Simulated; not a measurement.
# P2Ni2Ca, HSE06: a self-consistent calculation at fixed positions

Program: an electronic-structure code (development build), plane waves with its own PAW datasets. The cell is a known structure type with other elements put in, at an estimated volume. It was generated, and needn't be a real material.

## Input

Lengths are in Å, energies in eV and positions fractional. Keys for the starting density, mixing and convergence are left out.

```yaml
crystal:
  lattice:
    - [0.0, 3.815645, 0.0]
    - [3.815645, 0.0, 0.0]
    - [1.907823, 1.907823, -4.941533]
  atoms:
    - { symbol: P, position: [0.3643, 0.3643, 0.2714] }
    - { symbol: P, position: [0.6357, 0.6357, 0.7286] }
    - { symbol: Ni, position: [0.75, 0.25, 0.5], spin: 2.0 }
    - { symbol: Ni, position: [0.25, 0.75, 0.5], spin: 2.0 }
    - { symbol: Ca, position: [0.0, 0.0, 0.0] }
kpoints:
  mp_grid: { grid: [3, 3, 2], shift: [0, 0, 0] }
magnetization:
  spin_polarized: true
scf:
  occupations: { method: fermi_dirac, width: 0.0264 }
hamiltonian:
  pseudopotentials: { kind: paw }
  xc: hse06
basis:
  ecutwfc: 420
```

## Result

The hybrid ran on the mesh above. Its free energy and density were then corrected to a 5×5×4 mesh, by adding the change that a PBE run showed between the two meshes.

- Free energy: -15009.4650 eV per cell, -3001.8930 eV per atom (its zero depends on the PAW datasets)
- Valence electrons: 56
- k-points at the start of the run: 8
- Spin: collinear
- Total spin moment of the cell: about 0.0 μB

Electrons near each atom are the smooth valence density's integral over a sphere (radii in Å: P 1.39, Ni 1.38, Ca 1.40). The spheres may overlap, only waves up to 11 Å⁻¹ are summed, and the values aren't ionic charges. The spin moments are the program's own, from other spheres that don't overlap.

| Atom | Electrons | Spin moment, μB |
|---|---|---|
| P 1 | 4.97 | 0.01 |
| P 2 | 4.97 | 0.01 |
| Ni 3 | 18.35 | 0.05 |
| Ni 4 | 18.35 | 0.05 |
| Ca 5 | 8.57 | 0.00 |

Long-wave Fourier components of the smooth valence density, as its integral over the cell times exp(-iG·r), in electrons:

| h k l | d, Å | Re | Im |
|---|---|---|---|
| 0 0 1 | 4.941 | -25.5 | 0.00 |
| 0 1 1 | 3.560 | 3.24 | 0.00 |
| 1 0 1 | 3.560 | 3.24 | 0.00 |
| 0 1 0 | 3.560 | 3.25 | 0.00 |
| 1 0 0 | 3.560 | 3.25 | 0.00 |
| 1 1 1 | 2.698 | -18.2 | 0.00 |
| 1 -1 0 | 2.698 | -18.2 | 0.00 |
| 0 1 2 | 2.494 | 6.45 | 0.00 |
| 0 1 -1 | 2.494 | 6.47 | 0.00 |
| 1 0 2 | 2.494 | 6.45 | 0.00 |
| 1 0 -1 | 2.494 | 6.47 | 0.00 |
| 0 0 2 | 2.471 | 27.1 | 0.00 |
| 1 1 2 | 2.368 | 28.1 | 0.00 |
| 1 1 0 | 2.368 | 28.1 | 0.00 |

This state isn't known to be the ground state.
